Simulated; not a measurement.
# P2Zr, r2SCAN: a self-consistent calculation at fixed positions

Program: an electronic-structure code (development build), plane waves with its own PAW datasets. The cell is a known structure type with other elements put in, at an estimated volume. It was generated, and needn't be a real material.

## Input

Lengths are in Å, energies in eV and positions fractional. Keys for the starting density, mixing and convergence are left out.

```yaml
crystal:
  lattice:
    - [-2.148151, 2.148151, 2.743118]
    - [2.148151, -2.148151, 2.743118]
    - [2.148151, 2.148151, -2.743118]
  atoms:
    - { symbol: P, position: [0.75, 0.25, 0.5] }
    - { symbol: P, position: [0.25, 0.75, 0.5] }
    - { symbol: Zr, position: [0.0, 0.0, 0.0] }
kpoints:
  mp_grid: { grid: [5, 5, 6], shift: [0.5, 0.5, 0.5] }
magnetization:
  spin_polarized: false
scf:
  occupations: { method: fermi_dirac, width: 0.0106 }
  lower_state_search: "off"
hamiltonian:
  pseudopotentials: { kind: paw }
  xc: r2scan
basis:
  ecutwfc: 500
```

## Result

- Free energy: -5714.0074 eV per cell, -1904.6691 eV per atom (its zero depends on the PAW datasets)
- Energy extrapolated to zero smearing: -5714.0071 eV per cell
- Valence electrons: 22
- k-points at the start of the run: 45
- Spin: not polarised

Electrons near each atom are the smooth valence density's integral over a sphere (radii in Å: P 1.39, Zr 1.40). The spheres may overlap, only waves up to 11 Å⁻¹ are summed, and the values aren't ionic charges.

| Atom | Electrons |
|---|---|
| P 1 | 4.82 |
| P 2 | 4.82 |
| Zr 3 | 10.49 |

Long-wave Fourier components of the smooth valence density, as its integral over the cell times exp(-iG·r), in electrons:

| h k l | d, Å | Re | Im |
|---|---|---|---|
| 0 1 0 | 3.382 | 6.76 | 0.00 |
| 0 1 -1 | 3.382 | 6.77 | 0.00 |
| 1 0 0 | 3.382 | 6.76 | 0.00 |
| 1 0 -1 | 3.382 | 6.77 | 0.00 |
| 0 0 1 | 3.038 | 2.31 | 0.00 |
| 1 -1 0 | 3.038 | 2.31 | 0.00 |
| 1 1 -1 | 2.743 | 2.33 | 0.00 |
| 1 -1 1 | 2.148 | 4.63 | 0.00 |
| 1 -1 -1 | 2.148 | 4.63 | 0.00 |
| 0 2 -1 | 2.036 | 4.09 | 0.00 |
| 1 1 0 | 2.036 | 4.09 | 0.00 |
| 1 1 -2 | 2.036 | 4.09 | 0.00 |
| 2 0 -1 | 2.036 | 4.09 | 0.00 |
| 0 1 1 | 1.813 | 2.46 | 0.00 |

This state isn't known to be the ground state.
